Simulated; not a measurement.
# F3In, PBE: a self-consistent calculation at fixed positions

Program: an electronic-structure code (development build), plane waves with its own PAW datasets. The cell is a known structure type with other elements put in, at an estimated volume. It was generated, and needn't be a real material.

## Input

Lengths are in Å, energies in eV and positions fractional. Keys for the starting density, mixing and convergence are left out.

```yaml
crystal:
  lattice:
    - [4.004642, 0.0, 0.0]
    - [0.0, 4.004642, 0.0]
    - [0.0, 0.0, 4.004642]
  atoms:
    - { symbol: F, position: [0.0, 0.5, 0.5] }
    - { symbol: F, position: [0.5, 0.0, 0.5] }
    - { symbol: F, position: [0.5, 0.5, 0.0] }
    - { symbol: In, position: [0.0, 0.0, 0.0] }
kpoints:
  mp_grid: { grid: [5, 5, 5], shift: [0.5, 0.5, 0.5] }
magnetization:
  spin_polarized: false
scf:
  occupations: { method: fermi_dirac }
  lower_state_search: "off"
hamiltonian:
  pseudopotentials: { kind: paw }
  xc: pbe
basis:
  ecutwfc: 420
```

## Result

- Free energy: -8019.6048 eV per cell, -2004.9012 eV per atom (its zero depends on the PAW datasets)
- Energy extrapolated to zero smearing: -8019.5671 eV per cell
- Valence electrons: 34
- k-points at the start of the run: 10
- Spin: not polarised

Electrons near each atom are the smooth valence density's integral over a sphere (radii in Å: F 0.96, In 1.40). The spheres may overlap, only waves up to 11 Å⁻¹ are summed, and the values aren't ionic charges.

| Atom | Electrons |
|---|---|
| F 1 | 6.52 |
| F 2 | 6.52 |
| F 3 | 6.52 |
| In 4 | 10.70 |

Long-wave Fourier components of the smooth valence density, as the integral over the cell of the density times exp(-iG·r), in electrons:

| h k l | d, Å | Re | Im |
|---|---|---|---|
| 0 0 1 | 4.005 | 2.70 | 0.00 |
| 0 1 0 | 4.005 | 2.70 | 0.00 |
| 1 0 0 | 4.005 | 2.70 | 0.00 |
| 0 1 1 | 2.832 | 1.85 | 0.00 |
| 0 1 -1 | 2.832 | 1.85 | 0.00 |
| 1 0 1 | 2.832 | 1.85 | 0.00 |
| 1 0 -1 | 2.832 | 1.85 | 0.00 |
| 1 1 0 | 2.832 | 1.85 | 0.00 |
| 1 -1 0 | 2.832 | 1.85 | 0.00 |
| 1 1 1 | 2.312 | 19.4 | 0.00 |
| 1 1 -1 | 2.312 | 19.4 | 0.00 |
| 1 -1 1 | 2.312 | 19.4 | 0.00 |
| 1 -1 -1 | 2.312 | 19.4 | 0.00 |
| 0 0 2 | 2.002 | 16.6 | 0.00 |

This state isn't known to be the ground state.
